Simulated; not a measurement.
# PdTe2Na2Ge2Al2, r2SCAN: a self-consistent calculation at fixed positions

Program: an electronic-structure code (development build), plane waves with its own PAW datasets. The cell is a stack of two films. It was generated, and needn't be a real material.

## Input

Lengths are in Å, energies in eV and positions fractional. Keys for the starting density, mixing and convergence are left out.

```yaml
crystal:
  lattice:
    - [7.014397, -0.12335, 0.089903]
    - [0.556996, 4.043782, 0.045768]
    - [0.102728, 0.075146, 7.919544]
  atoms:
    - { symbol: Pd, position: [0.863951, 0.917868, 0.166329], spin: 1.0 }
    - { symbol: Te, position: [0.123566, 0.275849, 0.138038] }
    - { symbol: Te, position: [0.56715, 0.555474, 0.207737] }
    - { symbol: Na, position: [0.853044, 0.235147, 0.864339] }
    - { symbol: Na, position: [0.641063, 0.77174, 0.540402] }
    - { symbol: Ge, position: [0.452174, 0.22681, 0.824034] }
    - { symbol: Ge, position: [0.010016, 0.728473, 0.561528] }
    - { symbol: Al, position: [0.258203, 0.77407, 0.832121] }
    - { symbol: Al, position: [0.229593, 0.227253, 0.543997] }
kpoints:
  mp_grid: { grid: [3, 5, 3], shift: [0.5, 0.5, 0.0] }
magnetization:
  spin_polarized: true
scf:
  occupations: { method: gaussian, width: 0.091 }
hamiltonian:
  pseudopotentials: { kind: paw }
  xc: r2scan
basis:
  ecutwfc: 500
```

## Result

- Free energy: -33638.4182 eV per cell, -3737.6020 eV per atom (its zero depends on the PAW datasets)
- Energy extrapolated to zero smearing: -33638.4047 eV per cell
- Valence electrons: 102
- k-points at the start of the run: 23
- Spin: collinear, with every site's spin moment under 0.01 μB

Electrons near each atom are the smooth valence density's integral over a sphere (radii in Å: Pd 1.40, Te 1.40, Na 1.40, Ge 1.40, Al 1.40). The spheres may overlap, only waves up to 11 Å⁻¹ are summed, and the values aren't ionic charges.

| Atom | Electrons |
|---|---|
| Pd 1 | 17.26 |
| Te 2 | 14.09 |
| Te 3 | 14.02 |
| Na 4 | 8.34 |
| Na 5 | 8.36 |
| Ge 6 | 12.95 |
| Ge 7 | 12.89 |
| Al 8 | 1.98 |
| Al 9 | 1.91 |

Long-wave Fourier components of the smooth valence density, as its integral over the cell times exp(-iG·r), in electrons:

| h k l | d, Å | Re | Im |
|---|---|---|---|
| 0 0 1 | 7.917 | 11.7 | -12.0 |
| 1 0 0 | 6.964 | 8.47 | 12.4 |
| 1 0 1 | 5.290 | 6.72 | -8.35 |
| 1 0 -1 | 5.170 | -8.37 | 7.28 |
| 0 1 0 | 4.052 | 1.55 | -0.56 |
| 0 0 2 | 3.958 | -11.6 | -24.0 |
| 1 1 0 | 3.699 | -3.69 | 11.5 |
| 0 1 1 | 3.636 | 13.1 | -24.5 |
| 0 1 -1 | 3.579 | -6.09 | -30.3 |
| 2 0 0 | 3.482 | 19.7 | -1.28 |
| 1 0 2 | 3.476 | 14.8 | -21.2 |
| 1 0 -2 | 3.408 | 9.31 | 16.9 |
| 1 1 1 | 3.390 | -2.13 | -7.72 |
| 1 -1 0 | 3.335 | 27.2 | 1.36 |

This state isn't known to be the ground state.
